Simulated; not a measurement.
# LaGe5, revPBE: a self-consistent calculation at fixed positions

Program: an electronic-structure code (development build), plane waves with its own PAW datasets. The cell is a known structure type with other elements put in, then strained and with its atoms displaced. It was generated, and needn't be a real material.

## Input

Lengths are in Å, energies in eV and positions fractional. Keys for the starting density, mixing and convergence are left out.

```yaml
crystal:
  lattice:
    - [2.634056, 4.752146, 0.050265]
    - [-2.625476, 4.747192, 0.016907]
    - [0.027364, 0.031814, 4.736318]
  atoms:
    - { symbol: La, position: [0.993231, 0.985841, 0.997468] }
    - { symbol: Ge, position: [0.341161, 0.322084, 0.031621] }
    - { symbol: Ge, position: [0.692831, 0.67467, 0.991543] }
    - { symbol: Ge, position: [0.484444, 0.516338, 0.45638] }
    - { symbol: Ge, position: [0.527573, 0.972003, 0.48644] }
    - { symbol: Ge, position: [0.960641, 0.530541, 0.506733] }
kpoints:
  mp_grid: { grid: [4, 4, 4], shift: [0.5, 0.5, 0.0] }
magnetization:
  spin_polarized: false
scf:
  occupations: { method: fermi_dirac }
  lower_state_search: "off"
hamiltonian:
  pseudopotentials: { kind: paw }
  xc: revpbe
basis:
  ecutwfc: 420
```

## Result

- Free energy: -27751.5111 eV per cell, -4625.2518 eV per atom (its zero depends on the PAW datasets)
- Energy extrapolated to zero smearing: -27751.4643 eV per cell
- Valence electrons: 81
- k-points at the start of the run: 32
- Spin: not polarised

Electrons near each atom are the smooth valence density's integral over a sphere (radii in Å: La 1.40, Ge 1.40). The spheres may overlap, only waves up to 11 Å⁻¹ are summed, and the values aren't ionic charges.

| Atom | Electrons |
|---|---|
| La 1 | 8.29 |
| Ge 2 | 12.94 |
| Ge 3 | 13.05 |
| Ge 4 | 12.99 |
| Ge 5 | 13.13 |
| Ge 6 | 13.11 |

Long-wave Fourier components of the smooth valence density, as its integral over the cell times exp(-iG·r), in electrons:

| h k l | d, Å | Re | Im |
|---|---|---|---|
| 1 1 0 | 4.749 | -18.9 | 1.57 |
| 0 0 1 | 4.736 | -4.48 | -5.28 |
| 1 0 0 | 4.604 | -15.5 | 5.16 |
| 0 1 0 | 4.598 | -15.3 | 5.98 |
| 1 1 1 | 3.377 | 5.34 | 0.73 |
| 1 1 -1 | 3.331 | 1.00 | 3.90 |
| 1 0 1 | 3.330 | 3.19 | 3.07 |
| 0 1 -1 | 3.305 | 7.33 | -6.35 |
| 0 1 1 | 3.292 | 3.42 | -2.04 |
| 1 0 -1 | 3.273 | 7.89 | -6.86 |
| 2 1 0 | 2.715 | 11.8 | -8.15 |
| 1 2 0 | 2.711 | 11.9 | -2.70 |
| 1 -1 0 | 2.630 | 12.9 | -1.20 |
| 2 2 0 | 2.375 | 22.5 | 2.38 |

This state isn't known to be the ground state.
